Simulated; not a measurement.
# Se10Ge2, a composed functional: a self-consistent calculation at fixed positions

Program: an electronic-structure code (development build), plane waves with its own PAW datasets. The cell is a known structure type with other elements put in, at an estimated volume, with no exact symmetry. It was generated, and needn't be a real material.

## Input

Lengths are in Å, energies in eV and positions fractional. Keys for the starting density, mixing and convergence are left out.

```yaml
crystal:
  lattice:
    - [3.635466, 6.37418672, 0.01887818]
    - [-3.43872271, 6.26059676, -0.2484815]
    - [0.28592194, -0.14176462, 7.85375695]
  atoms:
    - { symbol: Se, position: [0.357264, 0.333893, 0.542658] }
    - { symbol: Se, position: [0.682717, 0.647518, 0.031556] }
    - { symbol: Se, position: [0.331961, 0.328771, 0.961109] }
    - { symbol: Se, position: [0.691935, 0.660229, 0.458317] }
    - { symbol: Ge, position: [0.328368, 0.325423, 0.255724] }
    - { symbol: Ge, position: [0.651784, 0.65911, 0.731574] }
    - { symbol: Se, position: [0.147452, 0.160206, 0.244562] }
    - { symbol: Se, position: [0.851356, 0.308431, 0.734632] }
    - { symbol: Se, position: [0.68514, 0.162423, 0.247688] }
    - { symbol: Se, position: [0.847219, 0.826666, 0.747379] }
    - { symbol: Se, position: [0.165543, 0.681951, 0.25079] }
    - { symbol: Se, position: [0.300795, 0.862951, 0.759546] }
kpoints:
  mp_grid: { grid: [3, 3, 3], shift: [0.5, 0.5, 0.0] }
magnetization:
  spin_polarized: false
scf:
  occupations: { method: methfessel_paxton, width: 0.0137 }
  lower_state_search: "off"
hamiltonian:
  pseudopotentials: { kind: paw }
  xc: { exchange: { rpbe: 0.31, b88: 0.69 }, correlation: lyp }
basis:
  ecutwfc: 420
```

## Result

- Free energy: -63382.6820 eV per cell, -5281.8902 eV per atom (its zero depends on the PAW datasets)
- Energy extrapolated to zero smearing: -63382.6819 eV per cell
- Valence electrons: 188
- k-points at the start of the run: 14
- Spin: not polarised

Electrons near each atom are the smooth valence density's integral over a sphere (radii in Å: Se 1.40, Ge 1.40). The spheres may overlap, only waves up to 11 Å⁻¹ are summed, and the values aren't ionic charges.

| Atom | Electrons |
|---|---|
| Se 1 | 14.82 |
| Se 2 | 14.72 |
| Se 3 | 14.77 |
| Se 4 | 14.93 |
| Ge 5 | 13.96 |
| Ge 6 | 14.01 |
| Se 7 | 14.93 |
| Se 8 | 14.98 |
| Se 9 | 14.87 |
| Se 10 | 14.81 |
| Se 11 | 14.93 |
| Se 12 | 14.92 |

Long-wave Fourier components of the smooth valence density, as its integral over the cell times exp(-iG·r), in electrons:

| h k l | d, Å | Re | Im |
|---|---|---|---|
| 0 0 1 | 7.833 | -1.81 | 0.59 |
| 1 1 0 | 6.312 | -20.3 | -1.49 |
| 1 0 0 | 6.250 | -17.8 | 0.90 |
| 0 1 0 | 6.073 | -22.7 | -3.11 |
| 1 1 -1 | 5.009 | -30.3 | -1.32 |
| 0 1 -1 | 5.005 | 31.3 | -1.18 |
| 1 0 1 | 5.003 | -27.0 | -5.09 |
| 1 1 1 | 4.826 | 29.3 | -1.51 |
| 1 0 -1 | 4.776 | 28.5 | -3.39 |
| 0 1 1 | 4.618 | -27.6 | 0.24 |
| 0 0 2 | 3.917 | -52.2 | -3.23 |
| 2 1 0 | 3.669 | 44.7 | -7.58 |
| 1 2 0 | 3.562 | 44.5 | -2.30 |
| 1 -1 0 | 3.528 | 45.0 | -8.15 |

This state isn't known to be the ground state.
